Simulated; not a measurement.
# HoRh2Ge2, PBE: a self-consistent calculation at fixed positions

Program: an electronic-structure code (development build), plane waves with its own PAW datasets. The cell is a known structure type with other elements put in, then strained and with its atoms displaced. It was generated, and needn't be a real material.

## Input

Lengths are in Å, energies in eV and positions fractional. Keys for the starting density, mixing and convergence are left out.

```yaml
crystal:
  lattice:
    - [0.016558, 4.095338, 0.004421]
    - [4.071931, 0.016558, -0.081122]
    - [2.145362, 2.050437, -5.168883]
  atoms:
    - { symbol: Ho, position: [0.929413, 0.013355, 0.011086] }
    - { symbol: Rh, position: [0.713952, 0.220994, 0.529452] }
    - { symbol: Rh, position: [0.301295, 0.73753, 0.516225] }
    - { symbol: Ge, position: [0.418955, 0.42452, 0.238513] }
    - { symbol: Ge, position: [0.675058, 0.555593, 0.757662] }
kpoints:
  mp_grid: { grid: [5, 5, 4], shift: [0.0, 0.0, 0.5] }
magnetization:
  spin_polarized: false
scf:
  occupations: { method: fermi_dirac }
  lower_state_search: "off"
hamiltonian:
  pseudopotentials: { kind: paw }
  xc: pbe
basis:
  ecutwfc: 420
```

## Result

- Free energy: -32715.3468 eV per cell, -6543.0694 eV per atom (its zero depends on the PAW datasets)
- Energy extrapolated to zero smearing: -32714.9919 eV per cell
- Valence electrons: 83
- k-points at the start of the run: 50
- Spin: not polarised

Electrons near each atom are the smooth valence density's integral over a sphere (radii in Å: Ho 1.40, Rh 1.40, Ge 1.40). The spheres may overlap, only waves up to 11 Å⁻¹ are summed, and the values aren't ionic charges.

| Atom | Electrons |
|---|---|
| Ho 1 | 19.06 |
| Rh 2 | 16.59 |
| Rh 3 | 16.55 |
| Ge 4 | 13.41 |
| Ge 5 | 13.73 |

Long-wave Fourier components of the smooth valence density, as its integral over the cell times exp(-iG·r), in electrons:

| h k l | d, Å | Re | Im |
|---|---|---|---|
| 0 0 1 | 5.128 | -9.44 | 2.92 |
| 0 1 1 | 3.835 | 5.37 | -3.15 |
| 1 0 0 | 3.806 | -7.24 | 11.5 |
| 1 0 1 | 3.800 | 4.35 | 9.29 |
| 0 1 0 | 3.732 | -3.07 | -2.40 |
| 1 1 1 | 2.898 | 10.4 | 1.04 |
| 1 -1 0 | 2.875 | 7.82 | 4.10 |
| 0 1 2 | 2.670 | 27.0 | -1.33 |
| 1 0 -1 | 2.627 | 28.1 | 2.99 |
| 1 0 2 | 2.621 | 18.6 | 2.03 |
| 0 1 -1 | 2.568 | 16.4 | -0.33 |
| 0 0 2 | 2.564 | 12.0 | -7.28 |
| 1 1 2 | 2.552 | 25.2 | -0.12 |
| 1 -1 -1 | 2.540 | 22.1 | 8.20 |

This state isn't known to be the ground state.
